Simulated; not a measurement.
# Ir6Sn5B2, PBE: a self-consistent calculation at fixed positions

Program: an electronic-structure code (development build), plane waves with its own PAW datasets. The cell is a known structure type with other elements put in, then strained and with its atoms displaced. It was generated, and needn't be a real material.

## Input

Lengths are in Å, energies in eV and positions fractional. Keys for the starting density, mixing and convergence are left out.

```yaml
crystal:
  lattice:
    - [6.584874, -0.001013, -0.213554]
    - [-3.293314, 5.717264, 0.174426]
    - [-0.181218, 0.066286, 5.475077]
  atoms:
    - { symbol: Ir, position: [0.248407, 0.996796, 0.249914] }
    - { symbol: Ir, position: [0.764059, 0.754207, 0.750855] }
    - { symbol: Ir, position: [0.995654, 0.253248, 0.263419] }
    - { symbol: Ir, position: [0.252045, 0.99818, 0.732006] }
    - { symbol: Ir, position: [0.745406, 0.751473, 0.247206] }
    - { symbol: Ir, position: [0.982201, 0.245832, 0.732928] }
    - { symbol: Sn, position: [0.338745, 0.680015, 0.509995] }
    - { symbol: Sn, position: [0.657058, 0.340731, 0.504324] }
    - { symbol: Sn, position: [0.00633, 0.599808, 0.996368] }
    - { symbol: Sn, position: [0.586973, 0.988544, 0.004147] }
    - { symbol: Sn, position: [0.396252, 0.408392, 0.008222] }
    - { symbol: B, position: [0.994399, 0.997921, 0.004669] }
    - { symbol: B, position: [0.004165, 0.007256, 0.481415] }
kpoints:
  mp_grid: { grid: [3, 3, 4], shift: [0.5, 0.5, 0.5] }
magnetization:
  spin_polarized: false
scf:
  occupations: { method: fermi_dirac }
  lower_state_search: "off"
hamiltonian:
  pseudopotentials: { kind: paw }
  xc: pbe
basis:
  ecutwfc: 420
```

## Result

- Free energy: -102046.7163 eV per cell, -7849.7474 eV per atom (its zero depends on the PAW datasets)
- Energy extrapolated to zero smearing: -102046.6569 eV per cell
- Valence electrons: 178
- k-points at the start of the run: 18
- Spin: not polarised

Electrons near each atom are the smooth valence density's integral over a sphere (radii in Å: Ir 1.40, Sn 1.40, B 1.15). The spheres may overlap, only waves up to 11 Å⁻¹ are summed, and the values aren't ionic charges.

| Atom | Electrons |
|---|---|
| Ir 1 | 16.45 |
| Ir 2 | 16.40 |
| Ir 3 | 16.42 |
| Ir 4 | 16.36 |
| Ir 5 | 16.45 |
| Ir 6 | 16.31 |
| Sn 7 | 12.30 |
| Sn 8 | 12.33 |
| Sn 9 | 12.56 |
| Sn 10 | 12.56 |
| Sn 11 | 12.47 |
| B 12 | 3.50 |
| B 13 | 3.64 |

Long-wave Fourier components of the smooth valence density, as its integral over the cell times exp(-iG·r), in electrons:

| h k l | d, Å | Re | Im |
|---|---|---|---|
| 0 1 0 | 5.715 | 15.5 | 2.45 |
| 1 0 0 | 5.701 | 14.3 | 0.35 |
| 1 -1 0 | 5.697 | 12.6 | 0.00 |
| 0 0 1 | 5.465 | 7.45 | -0.05 |
| 1 -1 -1 | 4.086 | 2.19 | 2.72 |
| 1 0 -1 | 4.037 | 2.92 | -0.67 |
| 0 1 1 | 3.998 | 1.10 | 3.32 |
| 0 1 -1 | 3.904 | 2.38 | 3.25 |
| 1 0 1 | 3.860 | 0.98 | 1.66 |
| 1 -1 1 | 3.815 | 4.65 | -1.07 |
| 1 1 0 | 3.298 | -11.0 | -25.5 |
| 1 -2 0 | 3.295 | -13.3 | -24.1 |
| 2 -1 0 | 3.287 | -13.9 | 26.6 |
| 2 -1 -1 | 2.902 | -23.4 | -21.1 |

This state isn't known to be the ground state.
